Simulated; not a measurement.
# KCrF6Cs2, PBEsol with spin-orbit coupling: a self-consistent calculation at fixed positions

Program: an electronic-structure code (development build), plane waves with its own PAW datasets. The cell matches entry 1532263 of the Crystallography Open Database, at 1.007 times its volume per atom.

## Input

Lengths are in Å, energies in eV and positions fractional. Keys for the starting density, mixing and convergence are left out.

```yaml
crystal:
  lattice:
    - [0.0, 4.51283, 4.51283]
    - [4.51283, 0.0, 4.51283]
    - [4.51283, 4.51283, 0.0]
  atoms:
    - { symbol: K, position: [0.5, 0.5, 0.5] }
    - { symbol: Cr, position: [0.0, 0.0, 0.0] }
    - { symbol: F, position: [0.785, 0.215, 0.215] }
    - { symbol: F, position: [0.215, 0.785, 0.215] }
    - { symbol: F, position: [0.215, 0.785, 0.785] }
    - { symbol: F, position: [0.785, 0.215, 0.785] }
    - { symbol: F, position: [0.215, 0.215, 0.785] }
    - { symbol: F, position: [0.785, 0.785, 0.215] }
    - { symbol: Cs, position: [0.25, 0.25, 0.25] }
    - { symbol: Cs, position: [0.75, 0.75, 0.75] }
kpoints:
  mp_grid: { grid: [4, 4, 4], shift: [0.0, 0.0, 0.0] }
magnetization:
  noncollinear: true
  spin_orbit: true
scf:
  occupations: { method: fermi_dirac }
hamiltonian:
  pseudopotentials: { kind: paw_fr }
  xc: pbesol
basis:
  ecutwfc: 420
```

## Result

- Free energy: -20857.6967 eV per cell, -2085.7697 eV per atom (its zero depends on the PAW datasets)
- Energy extrapolated to zero smearing: -20857.4932 eV per cell
- Valence electrons: 83
- k-points at the start of the run: 8
- Spin: spinor wavefunctions, with every site's spin moment under 0.01 μB

Electrons near each atom are the smooth valence density's integral over a sphere (radii in Å: K 1.40, Cr 1.40, F 0.96, Cs 1.40). The spheres may overlap, only waves up to 11 Å⁻¹ are summed, and the values aren't ionic charges.

| Atom | Electrons |
|---|---|
| K 1 | 7.90 |
| Cr 2 | 14.13 |
| F 3 | 6.69 |
| F 4 | 6.69 |
| F 5 | 6.69 |
| F 6 | 6.69 |
| F 7 | 6.69 |
| F 8 | 6.69 |
| Cs 9 | 6.69 |
| Cs 10 | 6.69 |

Long-wave Fourier components of the smooth valence density, as its integral over the cell times exp(-iG·r), in electrons:

| h k l | d, Å | Re | Im |
|---|---|---|---|
| 0 0 1 | 5.211 | 13.3 | 0.00 |
| 0 1 0 | 5.211 | 13.3 | 0.00 |
| 1 0 0 | 5.211 | 13.3 | 0.00 |
| 1 1 1 | 5.211 | 13.3 | 0.00 |
| 0 1 1 | 4.513 | 21.2 | 0.00 |
| 1 0 1 | 4.513 | 21.2 | 0.00 |
| 1 1 0 | 4.513 | 21.2 | 0.00 |
| 0 1 -1 | 3.191 | 12.4 | 0.00 |
| 1 0 -1 | 3.191 | 12.4 | 0.00 |
| 1 1 2 | 3.191 | 12.4 | 0.00 |
| 1 -1 0 | 3.191 | 12.4 | 0.00 |
| 1 2 1 | 3.191 | 12.4 | 0.00 |
| 2 1 1 | 3.191 | 12.4 | 0.00 |
| 0 1 2 | 2.721 | 2.19 | 0.00 |

A later search on this cell and these settings reached a state 180 meV per atom lower, so the state above isn't the ground state.
